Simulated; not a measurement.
# FeF6Rb2Na, r2SCAN: a self-consistent calculation at fixed positions

Program: an electronic-structure code (development build), plane waves with its own PAW datasets. The cell is a slab in vacuum. It was generated, and needn't be a real material.

## Input

Lengths are in Å, energies in eV and positions fractional. Keys for the starting density, mixing and convergence are left out.

```yaml
crystal:
  lattice:
    - [5.917589, 0.0, 0.0]
    - [2.960198, -5.122286, 0.0]
    - [0.0, 0.0, 13.211203]
  atoms:
    - { symbol: Fe, position: [0.094952, 0.122876, 0.143671] }
    - { symbol: F, position: [0.251705, 0.302051, 0.049506] }
    - { symbol: F, position: [0.441234, 0.996808, 0.235016] }
    - { symbol: F, position: [0.997216, 0.943404, 0.224721] }
    - { symbol: F, position: [0.83689, 0.277067, 0.045196] }
    - { symbol: F, position: [0.954006, 0.47661, 0.209517] }
    - { symbol: F, position: [0.344552, 0.797193, 0.043492] }
    - { symbol: Rb, position: [0.436375, 0.462978, 0.246179] }
    - { symbol: Rb, position: [0.839658, 0.774397, 0.047209] }
    - { symbol: Na, position: [0.801417, 0.784037, 0.307907] }
kpoints:
  mp_grid: { grid: [4, 4, 1], shift: [0.0, 0.0, 0.0] }
magnetization:
  spin_polarized: false
scf:
  occupations: { method: fermi_dirac }
  lower_state_search: "off"
hamiltonian:
  pseudopotentials: { kind: paw }
  xc: r2scan
basis:
  ecutwfc: 500
```

## Result

- Free energy: -17394.3200 eV per cell, -1739.4320 eV per atom (its zero depends on the PAW datasets)
- Energy extrapolated to zero smearing: -17394.1909 eV per cell
- Valence electrons: 85
- k-points at the start of the run: 10
- Spin: not polarised

Electrons near each atom are the smooth valence density's integral over a sphere (radii in Å: Fe 1.40, F 0.96, Rb 1.40, Na 1.40). The spheres may overlap, only waves up to 11 Å⁻¹ are summed, and the values aren't ionic charges.

| Atom | Electrons |
|---|---|
| Fe 1 | 15.95 |
| F 2 | 6.65 |
| F 3 | 6.71 |
| F 4 | 6.79 |
| F 5 | 6.67 |
| F 6 | 6.74 |
| F 7 | 6.62 |
| Rb 8 | 7.46 |
| Rb 9 | 7.48 |
| Na 10 | 8.56 |

Long-wave Fourier components of the smooth valence density, as its integral over the cell times exp(-iG·r), in electrons:

| h k l | d, Å | Re | Im |
|---|---|---|---|
| 0 0 1 | 13.211 | 38.9 | -57.8 |
| 0 0 2 | 6.606 | -12.7 | -31.2 |
| 1 1 0 | 5.125 | -6.71 | -11.5 |
| 1 0 0 | 5.123 | 17.6 | -4.35 |
| 0 1 0 | 5.122 | 11.1 | -2.03 |
| 1 1 1 | 4.778 | -5.20 | -7.31 |
| 1 1 -1 | 4.778 | 7.71 | -18.5 |
| 1 0 1 | 4.777 | 8.37 | -20.5 |
| 1 0 -1 | 4.777 | 13.1 | 4.46 |
| 0 1 1 | 4.776 | 4.33 | -17.5 |
| 0 1 -1 | 4.776 | 5.41 | 0.74 |
| 0 0 3 | 4.404 | 1.54 | 1.35 |
| 1 1 2 | 4.049 | -13.1 | -7.12 |
| 1 1 -2 | 4.049 | 20.6 | 0.00 |

This state isn't known to be the ground state.
